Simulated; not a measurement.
# MgK2H4, PBE: a self-consistent calculation at fixed positions

Program: an electronic-structure code (development build), plane waves with its own PAW datasets. The cell is strained, with displaced atoms. It was generated, and needn't be a real material.

## Input

Lengths are in Å, energies in eV and positions fractional. Keys for the starting density, mixing and convergence are left out.

```yaml
crystal:
  lattice:
    - [0.015812, 3.961947, -0.045678]
    - [4.075329, 0.015812, 0.077221]
    - [1.915545, 2.065793, -6.739684]
  atoms:
    - { symbol: Mg, position: [0.985474, 0.05582, 0.003585] }
    - { symbol: K, position: [0.341533, 0.428205, 0.271017] }
    - { symbol: K, position: [0.636587, 0.674001, 0.681587] }
    - { symbol: H, position: [0.156633, 0.19486, 0.671399] }
    - { symbol: H, position: [0.802226, 0.855726, 0.291847] }
    - { symbol: H, position: [0.484515, 0.964161, 0.997082] }
    - { symbol: H, position: [0.884143, 0.535691, 0.008399] }
kpoints:
  mp_grid: { grid: [5, 5, 3], shift: [0.5, 0.0, 0.0] }
magnetization:
  spin_polarized: false
scf:
  occupations: { method: fermi_dirac }
  lower_state_search: "off"
hamiltonian:
  pseudopotentials: { kind: paw }
  xc: pbe
basis:
  ecutwfc: 420
```

## Result

- Free energy: -5064.2486 eV per cell, -723.4641 eV per atom (its zero depends on the PAW datasets)
- Energy extrapolated to zero smearing: -5064.2486 eV per cell
- Valence electrons: 32
- k-points at the start of the run: 38
- Spin: not polarised

Electrons near each atom are the smooth valence density's integral over a sphere (radii in Å: Mg 1.40, K 1.40, H 0.66). The spheres may overlap, only waves up to 11 Å⁻¹ are summed, and the values aren't ionic charges.

| Atom | Electrons |
|---|---|
| Mg 1 | 8.95 |
| K 2 | 7.89 |
| K 3 | 7.85 |
| H 4 | 0.62 |
| H 5 | 0.65 |
| H 6 | 0.66 |
| H 7 | 0.66 |

Long-wave Fourier components of the smooth valence density, as its integral over the cell times exp(-iG·r), in electrons:

| h k l | d, Å | Re | Im |
|---|---|---|---|
| 0 0 1 | 6.750 | 6.11 | -0.96 |
| 0 1 0 | 3.941 | -0.10 | 0.34 |
| 0 1 1 | 3.859 | 2.81 | -1.44 |
| 1 0 1 | 3.825 | 1.67 | -0.26 |
| 1 0 0 | 3.777 | 1.10 | 0.83 |
| 0 0 2 | 3.375 | -1.22 | -3.48 |
| 0 1 -1 | 3.079 | 13.2 | -5.61 |
| 1 0 2 | 3.008 | 14.3 | 3.52 |
| 0 1 2 | 2.964 | 14.7 | -2.62 |
| 1 0 -1 | 2.940 | 14.4 | 0.54 |
| 1 1 1 | 2.852 | 16.3 | -3.40 |
| 1 -1 0 | 2.828 | 15.2 | 6.45 |
| 1 -1 1 | 2.649 | 3.47 | 1.43 |
| 1 1 0 | 2.637 | 3.17 | -1.95 |

This state isn't known to be the ground state.
